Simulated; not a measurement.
# F6CdTi, r2SCAN +U: a self-consistent calculation at fixed positions

Program: an electronic-structure code (development build), plane waves with its own PAW datasets. The cell is a known structure type with other elements put in, at an estimated volume. It was generated, and needn't be a real material.

## Input

Lengths are in Å, energies in eV and positions fractional. Keys for the starting density, mixing and convergence are left out.

```yaml
crystal:
  lattice:
    - [5.13342009, 0.0, 0.0]
    - [-2.56671005, 4.44567495, 0.0]
    - [0.0, -2.96378, 4.61083347]
  atoms:
    - { symbol: F, position: [0.421, 0.23, 0.249] }
    - { symbol: F, position: [0.019, 0.44, 0.249] }
    - { symbol: F, position: [0.809, 0.828, 0.249] }
    - { symbol: F, position: [0.579, 0.77, 0.751] }
    - { symbol: F, position: [0.981, 0.56, 0.751] }
    - { symbol: F, position: [0.191, 0.172, 0.751] }
    - { symbol: Cd, position: [0.5, 0.0, 0.5] }
    - { symbol: Ti, position: [0.0, 0.0, 0.0] }
kpoints:
  mp_grid: { grid: [4, 5, 4], shift: [0.0, 0.0, 0.0] }
magnetization:
  spin_polarized: false
scf:
  occupations: { method: fermi_dirac }
hamiltonian:
  pseudopotentials: { kind: paw }
  xc: r2scan
  hubbard:
    projectors: all-electron-ortho-atomic
    sites: [{ species: Ti, l: d, u_eff: 5.77 }]
basis:
  ecutwfc: 500
```

## Result

- Free energy: -15634.2650 eV per cell, -1954.2831 eV per atom (its zero depends on the PAW datasets)
- Energy extrapolated to zero smearing: -15634.2650 eV per cell
- Valence electrons: 74
- k-points at the start of the run: 42
- Spin: not polarised

Electrons near each atom are the smooth valence density's integral over a sphere (radii in Å: F 0.96, Cd 1.40, Ti 1.40). The spheres may overlap, only waves up to 11 Å⁻¹ are summed, and the values aren't ionic charges.

| Atom | Electrons |
|---|---|
| F 1 | 6.72 |
| F 2 | 6.72 |
| F 3 | 6.72 |
| F 4 | 6.72 |
| F 5 | 6.72 |
| F 6 | 6.72 |
| Cd 7 | 18.37 |
| Ti 8 | 11.26 |

Eigenvalues of the Hubbard occupation matrices (for one spin):

- Ti 8 3d: 0.11 0.11 0.12 0.25 0.25

Long-wave Fourier components of the smooth valence density, as its integral over the cell times exp(-iG·r), in electrons:

| h k l | d, Å | Re | Im |
|---|---|---|---|
| 0 0 1 | 4.611 | -7.23 | 0.00 |
| 0 1 -1 | 4.232 | -1.35 | 0.00 |
| 1 0 0 | 4.232 | -1.35 | 0.00 |
| 1 -1 0 | 4.232 | -1.35 | 0.00 |
| 0 1 0 | 3.740 | 19.0 | 0.00 |
| 1 0 -1 | 3.740 | 19.0 | 0.00 |
| 1 -1 1 | 3.740 | 19.0 | 0.00 |
| 0 1 -2 | 2.730 | 22.5 | 0.00 |
| 1 0 1 | 2.730 | 22.5 | 0.00 |
| 1 -1 -1 | 2.730 | 22.5 | 0.00 |
| 1 1 -1 | 2.567 | 4.85 | 0.00 |
| 1 -2 1 | 2.567 | 4.85 | 0.00 |
| 2 -1 0 | 2.567 | 4.85 | 0.00 |
| 0 1 1 | 2.349 | -10.1 | 0.00 |

This state isn't known to be the ground state.
